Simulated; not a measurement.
# Bi8Pt4, PBE: a self-consistent calculation at fixed positions

Program: an electronic-structure code (development build), plane waves with its own PAW datasets. The cell is a known structure type with other elements put in, then strained and with its atoms displaced. It was generated, and needn't be a real material.

## Input

Lengths are in Å, energies in eV and positions fractional. Keys for the starting density, mixing and convergence are left out.

```yaml
crystal:
  lattice:
    - [6.885968, 0.018742, 0.072085]
    - [-1.934707, 6.805286, 0.018355]
    - [-1.279624, -2.224314, 6.716893]
  atoms:
    - { symbol: Bi, position: [0.251816, 0.687043, 0.995572] }
    - { symbol: Bi, position: [0.75033, 0.309259, 0.005754] }
    - { symbol: Bi, position: [0.245634, 0.164647, 0.95537] }
    - { symbol: Bi, position: [0.780262, 0.836833, 0.064018] }
    - { symbol: Bi, position: [0.284126, 0.074543, 0.482256] }
    - { symbol: Bi, position: [0.726379, 0.9378, 0.516437] }
    - { symbol: Bi, position: [0.248196, 0.520799, 0.449464] }
    - { symbol: Bi, position: [0.740538, 0.452704, 0.536824] }
    - { symbol: Pt, position: [0.459569, 0.888112, 0.781001] }
    - { symbol: Pt, position: [0.517815, 0.104678, 0.214484] }
    - { symbol: Pt, position: [0.467051, 0.444607, 0.777459] }
    - { symbol: Pt, position: [0.547303, 0.546277, 0.224568] }
kpoints:
  mp_grid: { grid: [3, 3, 3], shift: [0.0, 0.5, 0.5] }
magnetization:
  spin_polarized: false
scf:
  occupations: { method: fermi_dirac, width: 0.0652 }
  lower_state_search: "off"
hamiltonian:
  pseudopotentials: { kind: paw }
  xc: pbe
basis:
  ecutwfc: 420
```

## Result

- Free energy: -149265.8682 eV per cell, -12438.8223 eV per atom (its zero depends on the PAW datasets)
- Energy extrapolated to zero smearing: -149265.8280 eV per cell
- Valence electrons: 192
- k-points at the start of the run: 14
- Spin: not polarised

Electrons near each atom are the smooth valence density's integral over a sphere (radii in Å: Bi 1.40, Pt 1.40). The spheres may overlap, only waves up to 11 Å⁻¹ are summed, and the values aren't ionic charges.

| Atom | Electrons |
|---|---|
| Bi 1 | 12.86 |
| Bi 2 | 12.87 |
| Bi 3 | 12.90 |
| Bi 4 | 12.79 |
| Bi 5 | 12.85 |
| Bi 6 | 12.79 |
| Bi 7 | 12.82 |
| Bi 8 | 12.87 |
| Pt 9 | 17.02 |
| Pt 10 | 17.15 |
| Pt 11 | 17.08 |
| Pt 12 | 17.09 |

Long-wave Fourier components of the smooth valence density, as its integral over the cell times exp(-iG·r), in electrons:

| h k l | d, Å | Re | Im |
|---|---|---|---|
| 0 0 1 | 6.742 | 11.6 | -2.69 |
| 0 1 0 | 6.479 | -3.60 | -3.43 |
| 1 0 0 | 6.414 | -64.9 | -0.94 |
| 0 1 -1 | 5.615 | 6.61 | 1.59 |
| 1 -1 0 | 5.557 | 4.50 | -4.59 |
| 1 0 -1 | 5.375 | -16.6 | -0.35 |
| 1 -1 1 | 4.387 | -8.53 | -4.27 |
| 1 -1 -1 | 4.196 | 1.68 | 0.29 |
| 1 0 1 | 4.152 | 7.63 | -1.93 |
| 0 1 1 | 4.085 | 0.23 | 1.79 |
| 1 1 -1 | 4.080 | -2.33 | -3.19 |
| 1 1 0 | 3.957 | 1.11 | 0.83 |
| 0 1 -2 | 3.458 | 1.42 | -0.19 |
| 0 0 2 | 3.371 | 18.7 | -0.69 |

This state isn't known to be the ground state.
